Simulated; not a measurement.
# Cl12Ir3Co, PBE: a self-consistent calculation at fixed positions

Program: an electronic-structure code (development build), plane waves with its own PAW datasets. The cell is a crystal's, with a point defect. It was generated, and needn't be a real material.

## Input

Lengths are in Å, energies in eV and positions fractional. Keys for the starting density, mixing and convergence are left out.

```yaml
crystal:
  lattice:
    - [-3.317501, 4.559432, 0.008765]
    - [3.154861, -0.096621, 10.316781]
    - [3.450615, 4.653738, -0.144253]
  atoms:
    - { symbol: Cl, position: [0.263617, 0.073984, 0.452578] }
    - { symbol: Cl, position: [0.79946, 0.067626, 0.008776] }
    - { symbol: Cl, position: [0.978133, 0.430294, 0.821035] }
    - { symbol: Cl, position: [0.44827, 0.418812, 0.281148] }
    - { symbol: Cl, position: [0.711977, 0.929838, 0.577028] }
    - { symbol: Cl, position: [0.207155, 0.923525, 0.016113] }
    - { symbol: Cl, position: [0.014373, 0.575706, 0.222234] }
    - { symbol: Cl, position: [0.566428, 0.563635, 0.744879] }
    - { symbol: Ir, position: [0.028316, 0.065687, 0.189527] }
    - { symbol: Ir, position: [0.19414, 0.412132, 0.067289] }
    - { symbol: Co, position: [0.974955, 0.910639, 0.805447] }
    - { symbol: Ir, position: [0.794993, 0.581758, 0.94942] }
    - { symbol: Cl, position: [0.359316, 0.255382, 0.913545] }
    - { symbol: Cl, position: [0.889809, 0.24257, 0.364292] }
    - { symbol: Cl, position: [0.646429, 0.755429, 0.101871] }
    - { symbol: Cl, position: [0.061368, 0.744584, 0.672999] }
kpoints:
  mp_grid: { grid: [4, 2, 4], shift: [0.0, 0.0, 0.5] }
magnetization:
  spin_polarized: false
scf:
  occupations: { method: fermi_dirac, width: 0.1306 }
  lower_state_search: "off"
hamiltonian:
  pseudopotentials: { kind: paw }
  xc: pbe
basis:
  ecutwfc: 420
```

## Result

- Free energy: -53887.7787 eV per cell, -3367.9862 eV per atom (its zero depends on the PAW datasets)
- Energy extrapolated to zero smearing: -53887.6891 eV per cell
- Valence electrons: 152
- k-points at the start of the run: 16
- Spin: not polarised

Electrons near each atom are the smooth valence density's integral over a sphere (radii in Å: Cl 1.28, Ir 1.40, Co 1.39). The spheres may overlap, only waves up to 11 Å⁻¹ are summed, and the values aren't ionic charges.

| Atom | Electrons |
|---|---|
| Cl 1 | 6.30 |
| Cl 2 | 6.95 |
| Cl 3 | 6.62 |
| Cl 4 | 6.43 |
| Cl 5 | 6.21 |
| Cl 6 | 6.53 |
| Cl 7 | 6.39 |
| Cl 8 | 6.68 |
| Ir 9 | 16.78 |
| Ir 10 | 16.55 |
| Co 11 | 17.23 |
| Ir 12 | 16.83 |
| Cl 13 | 6.32 |
| Cl 14 | 6.29 |
| Cl 15 | 6.27 |
| Cl 16 | 6.48 |

Long-wave Fourier components of the smooth valence density, as its integral over the cell times exp(-iG·r), in electrons:

| h k l | d, Å | Re | Im |
|---|---|---|---|
| 0 1 0 | 10.382 | 1.08 | 1.53 |
| 0 0 1 | 5.408 | 42.5 | -0.21 |
| 0 1 1 | 5.269 | -37.3 | 2.51 |
| 1 0 0 | 5.232 | 41.8 | 2.30 |
| 0 2 0 | 5.191 | 34.3 | 4.45 |
| 1 -1 0 | 5.184 | 38.3 | -4.26 |
| 1 0 1 | 4.604 | 2.39 | 1.47 |
| 0 1 -1 | 4.432 | 7.80 | 0.60 |
| 1 1 0 | 4.287 | -1.05 | 2.44 |
| 1 -1 1 | 4.252 | 34.8 | 0.42 |
| 0 2 1 | 4.210 | 0.65 | 1.32 |
| 1 -2 0 | 4.209 | -1.78 | -1.60 |
| 1 1 1 | 4.166 | -21.2 | 0.00 |
| 1 -2 1 | 3.493 | 3.51 | -2.36 |

This state isn't known to be the ground state.
